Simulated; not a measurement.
# Tl3Se3As, PBE: a self-consistent calculation at fixed positions

Program: an electronic-structure code (development build), plane waves with its own PAW datasets. The cell is disordered. It was generated, and needn't be a real material.

## Input

Lengths are in Å, energies in eV and positions fractional. Keys for the starting density, mixing and convergence are left out.

```yaml
crystal:
  lattice:
    - [5.738614, 0.256636, -0.220349]
    - [0.051877, 5.926257, 0.221127]
    - [-0.9018, 0.910408, 6.382188]
  atoms:
    - { symbol: Tl, position: [0.091023, 0.446002, 0.912667] }
    - { symbol: Tl, position: [0.429994, 0.36258, 0.555269] }
    - { symbol: Tl, position: [0.962856, 0.116572, 0.341863] }
    - { symbol: Se, position: [0.375746, 0.838729, 0.703436] }
    - { symbol: Se, position: [0.333381, 0.82202, 0.160554] }
    - { symbol: Se, position: [0.870803, 0.983732, 0.81659] }
    - { symbol: As, position: [0.826492, 0.622018, 0.366038] }
kpoints:
  mp_grid: { grid: [3, 3, 3], shift: [0.0, 0.5, 0.5] }
magnetization:
  spin_polarized: false
scf:
  occupations: { method: fermi_dirac }
  lower_state_search: "off"
hamiltonian:
  pseudopotentials: { kind: paw }
  xc: pbe
basis:
  ecutwfc: 420
```

## Result

- Free energy: -55594.4933 eV per cell, -7942.0705 eV per atom (its zero depends on the PAW datasets)
- Energy extrapolated to zero smearing: -55594.4103 eV per cell
- Valence electrons: 102
- k-points at the start of the run: 14
- Spin: not polarised

Electrons near each atom are the smooth valence density's integral over a sphere (radii in Å: Tl 1.40, Se 1.40, As 1.40). The spheres may overlap, only waves up to 11 Å⁻¹ are summed, and the values aren't ionic charges.

| Atom | Electrons |
|---|---|
| Tl 1 | 11.18 |
| Tl 2 | 11.20 |
| Tl 3 | 11.20 |
| Se 4 | 14.68 |
| Se 5 | 14.65 |
| Se 6 | 14.71 |
| As 7 | 13.60 |

Long-wave Fourier components of the smooth valence density, as the integral over the cell of the density times exp(-iG·r), in electrons:

| h k l | d, Å | Re | Im |
|---|---|---|---|
| 0 0 1 | 6.302 | -6.50 | 5.05 |
| 0 1 0 | 5.818 | 9.35 | 16.7 |
| 1 0 0 | 5.645 | 8.35 | -7.98 |
| 0 1 1 | 4.739 | 9.97 | 13.5 |
| 1 0 -1 | 4.646 | 4.61 | -2.73 |
| 1 1 0 | 4.233 | 8.17 | -10.3 |
| 0 1 -1 | 3.925 | 3.35 | -2.64 |
| 1 -1 0 | 3.891 | -4.32 | 11.3 |
| 1 0 1 | 3.870 | 12.1 | -13.2 |
| 1 -1 -1 | 3.758 | -1.81 | 14.4 |
| 1 1 -1 | 3.515 | 15.4 | -1.37 |
| 1 1 1 | 3.514 | -15.1 | 2.73 |
| 0 0 2 | 3.151 | -16.8 | 10.6 |
| 0 1 2 | 3.017 | -12.7 | -21.5 |

This state isn't known to be the ground state.
